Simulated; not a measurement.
# BaYNi2Br5, LDA: a self-consistent calculation at fixed positions

Program: an electronic-structure code (development build), plane waves with its own PAW datasets. The cell is a known structure type with other elements put in, then strained and with its atoms displaced. It was generated, and needn't be a real material.

## Input

Lengths are in Å, energies in eV and positions fractional. Keys for the starting density, mixing and convergence are left out.

```yaml
crystal:
  lattice:
    - [5.000472, 0.008777, -0.000697]
    - [0.008777, 4.989161, 0.006942]
    - [-0.001344, 0.01338, 9.625941]
  atoms:
    - { symbol: Ba, position: [0.998535, 0.99234, 0.998717] }
    - { symbol: "Y", position: [0.003562, 0.996648, 0.498997] }
    - { symbol: Ni, position: [0.49159, 0.510183, 0.257459] }
    - { symbol: Ni, position: [0.507419, 0.498047, 0.740973] }
    - { symbol: Br, position: [0.494768, 0.498506, 0.001492] }
    - { symbol: Br, position: [0.001384, 0.494988, 0.314664] }
    - { symbol: Br, position: [0.498327, 0.997667, 0.314392] }
    - { symbol: Br, position: [0.008291, 0.493488, 0.68259] }
    - { symbol: Br, position: [0.50155, 0.998485, 0.689004] }
kpoints:
  mp_grid: { grid: [4, 4, 2], shift: [0.0, 0.0, 0.5] }
magnetization:
  spin_polarized: false
scf:
  occupations: { method: fermi_dirac }
  lower_state_search: "off"
hamiltonian:
  pseudopotentials: { kind: paw }
  xc: lda
basis:
  ecutwfc: 420
```

## Result

- Free energy: -34548.5258 eV per cell, -3838.7251 eV per atom (its zero depends on the PAW datasets)
- Energy extrapolated to zero smearing: -34548.4167 eV per cell
- Valence electrons: 92
- k-points at the start of the run: 16
- Spin: not polarised

Electrons near each atom are the smooth valence density's integral over a sphere (radii in Å: Ba 1.40, Y 1.40, Ni 1.38, Br 1.40). The spheres may overlap, only waves up to 11 Å⁻¹ are summed, and the values aren't ionic charges.

| Atom | Electrons |
|---|---|
| Ba 1 | 7.29 |
| Y 2 | 8.73 |
| Ni 3 | 17.50 |
| Ni 4 | 17.47 |
| Br 5 | 6.13 |
| Br 6 | 6.14 |
| Br 7 | 6.14 |
| Br 8 | 6.14 |
| Br 9 | 6.14 |

Long-wave Fourier components of the smooth valence density, as its integral over the cell times exp(-iG·r), in electrons:

| h k l | d, Å | Re | Im |
|---|---|---|---|
| 0 0 1 | 9.626 | -6.80 | -0.05 |
| 1 0 0 | 5.000 | -23.3 | -0.70 |
| 0 1 0 | 4.989 | -23.3 | 1.01 |
| 0 0 2 | 4.813 | -26.8 | -0.17 |
| 1 0 -1 | 4.438 | -3.42 | 0.21 |
| 1 0 1 | 4.437 | -6.36 | 0.14 |
| 0 1 1 | 4.435 | -3.28 | 0.23 |
| 0 1 -1 | 4.425 | -5.79 | 0.05 |
| 1 1 0 | 3.538 | 28.8 | -0.41 |
| 1 -1 0 | 3.526 | 28.6 | 1.07 |
| 0 1 2 | 3.469 | 35.2 | 0.35 |
| 1 0 -2 | 3.468 | 35.7 | -0.29 |
| 1 0 2 | 3.467 | 35.8 | 0.33 |
| 0 1 -2 | 3.459 | 35.4 | -1.04 |

This state isn't known to be the ground state.
